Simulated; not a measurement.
# IrCs2H6, PBE: a self-consistent calculation at fixed positions

Program: an electronic-structure code (development build), plane waves with its own PAW datasets. The cell is a known structure type with other elements put in, then strained and with its atoms displaced. It was generated, and needn't be a real material.

## Input

Lengths are in Å, energies in eV and positions fractional. Keys for the starting density, mixing and convergence are left out.

```yaml
crystal:
  lattice:
    - [5.841719, -0.041958, 0.051539]
    - [-2.957196, 5.091283, -0.012362]
    - [0.041353, 0.012422, 4.620667]
  atoms:
    - { symbol: Ir, position: [0.970826, 0.933356, 0.468848] }
    - { symbol: Cs, position: [0.668747, 0.310761, 0.221483] }
    - { symbol: Cs, position: [0.346586, 0.646105, 0.786293] }
    - { symbol: H, position: [0.151767, 0.295804, 0.26376] }
    - { symbol: H, position: [0.682771, 0.824447, 0.270254] }
    - { symbol: H, position: [0.145297, 0.839145, 0.296752] }
    - { symbol: H, position: [0.312257, 0.15545, 0.693053] }
    - { symbol: H, position: [0.857393, 0.683982, 0.716953] }
    - { symbol: H, position: [0.891423, 0.184405, 0.674657] }
kpoints:
  mp_grid: { grid: [4, 4, 4], shift: [0.5, 0.0, 0.5] }
magnetization:
  spin_polarized: false
scf:
  occupations: { method: fermi_dirac }
  lower_state_search: "off"
hamiltonian:
  pseudopotentials: { kind: paw }
  xc: pbe
basis:
  ecutwfc: 420
```

## Result

- Free energy: -23371.1025 eV per cell, -2596.7892 eV per atom (its zero depends on the PAW datasets)
- Energy extrapolated to zero smearing: -23371.0178 eV per cell
- Valence electrons: 41
- k-points at the start of the run: 32
- Spin: not polarised

Electrons near each atom are the smooth valence density's integral over a sphere (radii in Å: Ir 1.40, Cs 1.40, H 0.66). The spheres may overlap, only waves up to 11 Å⁻¹ are summed, and the values aren't ionic charges.

| Atom | Electrons |
|---|---|
| Ir 1 | 15.97 |
| Cs 2 | 6.73 |
| Cs 3 | 6.72 |
| H 4 | 0.59 |
| H 5 | 0.67 |
| H 6 | 0.74 |
| H 7 | 0.59 |
| H 8 | 0.68 |
| H 9 | 0.59 |

Long-wave Fourier components of the smooth valence density, as its integral over the cell times exp(-iG·r), in electrons:

| h k l | d, Å | Re | Im |
|---|---|---|---|
| 1 -1 0 | 5.093 | 9.64 | -2.36 |
| 0 1 0 | 5.070 | 8.14 | 4.78 |
| 1 0 0 | 5.030 | 9.14 | 2.62 |
| 0 0 1 | 4.620 | -12.2 | -2.76 |
| 1 -1 1 | 3.444 | -17.3 | 1.94 |
| 1 0 1 | 3.434 | -5.97 | -4.34 |
| 0 1 1 | 3.424 | -15.5 | -7.16 |
| 0 1 -1 | 3.405 | -6.49 | -1.31 |
| 1 -1 -1 | 3.400 | -5.55 | 4.01 |
| 1 0 -1 | 3.372 | -17.4 | 0.20 |
| 1 -2 0 | 2.944 | 11.7 | -7.72 |
| 2 -1 0 | 2.920 | 13.8 | -1.74 |
| 1 1 0 | 2.907 | 12.0 | 5.52 |
| 2 -2 0 | 2.546 | 3.42 | -2.74 |

This state isn't known to be the ground state.
